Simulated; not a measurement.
# FeBr2O2H4, a composed functional: a self-consistent calculation at fixed positions

Program: an electronic-structure code (development build), plane waves with its own PAW datasets. The cell is a known structure type with other elements put in, then strained and with its atoms displaced. It was generated, and needn't be a real material.

## Input

Lengths are in Å, energies in eV and positions fractional. Keys for the starting density, mixing and convergence are left out.

```yaml
crystal:
  lattice:
    - [3.788414, 4.627497, 0.217348]
    - [3.747354, -4.592927, -0.108739]
    - [0.512421, -0.132612, -3.784145]
  atoms:
    - { symbol: Fe, position: [0.984052, 0.994383, 0.000358] }
    - { symbol: Br, position: [0.252603, 0.225271, 0.447673] }
    - { symbol: Br, position: [0.766005, 0.757374, 0.579181] }
    - { symbol: O, position: [0.219864, 0.75745, 0.983419] }
    - { symbol: O, position: [0.766853, 0.244835, 0.992974] }
    - { symbol: H, position: [0.387377, 0.79935, 0.906525] }
    - { symbol: H, position: [0.211602, 0.574265, 0.113261] }
    - { symbol: H, position: [0.602261, 0.227691, 0.092479] }
    - { symbol: H, position: [0.777462, 0.419956, 0.900069] }
kpoints:
  mp_grid: { grid: [3, 3, 5], shift: [0.0, 0.5, 0.5] }
magnetization:
  spin_polarized: false
scf:
  occupations: { method: fermi_dirac }
  lower_state_search: "off"
hamiltonian:
  pseudopotentials: { kind: paw }
  xc: { exchange: r2scan, correlation: pbesol }
basis:
  ecutwfc: 500
```

## Result

- Free energy: -11293.2289 eV per cell, -1254.8032 eV per atom (its zero depends on the PAW datasets)
- Energy extrapolated to zero smearing: -11293.2288 eV per cell
- Valence electrons: 46
- k-points at the start of the run: 23
- Spin: not polarised

Electrons near each atom are the smooth valence density's integral over a sphere (radii in Å: Fe 1.40, Br 1.40, O 0.95, H 0.66). The spheres may overlap, only waves up to 11 Å⁻¹ are summed, and the values aren't ionic charges.

| Atom | Electrons |
|---|---|
| Fe 1 | 15.14 |
| Br 2 | 6.11 |
| Br 3 | 6.15 |
| O 4 | 5.86 |
| O 5 | 5.92 |
| H 6 | 0.94 |
| H 7 | 0.72 |
| H 8 | 0.90 |
| H 9 | 0.88 |

Long-wave Fourier components of the smooth valence density, as the integral over the cell of the density times exp(-iG·r), in electrons:

| h k l | d, Å | Re | Im |
|---|---|---|---|
| 1 0 0 | 5.857 | 15.5 | 1.42 |
| 0 1 0 | 5.755 | 14.8 | 0.50 |
| 1 -1 0 | 4.601 | 10.4 | -0.86 |
| 0 0 1 | 3.784 | 17.1 | 1.33 |
| 1 1 0 | 3.741 | 15.5 | 2.09 |
| 0 1 1 | 3.382 | 7.85 | 0.52 |
| 1 0 1 | 3.252 | 9.72 | 1.77 |
| 1 0 -1 | 3.109 | 14.6 | 1.25 |
| 1 -1 -1 | 3.030 | -3.99 | 1.02 |
| 0 1 -1 | 2.980 | 13.4 | 0.52 |
| 2 0 0 | 2.928 | -3.69 | 2.12 |
| 0 2 0 | 2.877 | -3.23 | 0.54 |
| 2 -1 0 | 2.856 | 9.53 | 1.71 |
| 1 1 1 | 2.837 | 25.1 | 1.97 |

This state isn't known to be the ground state. Spin polarisation was switched off, and a magnetic state may lie much lower.
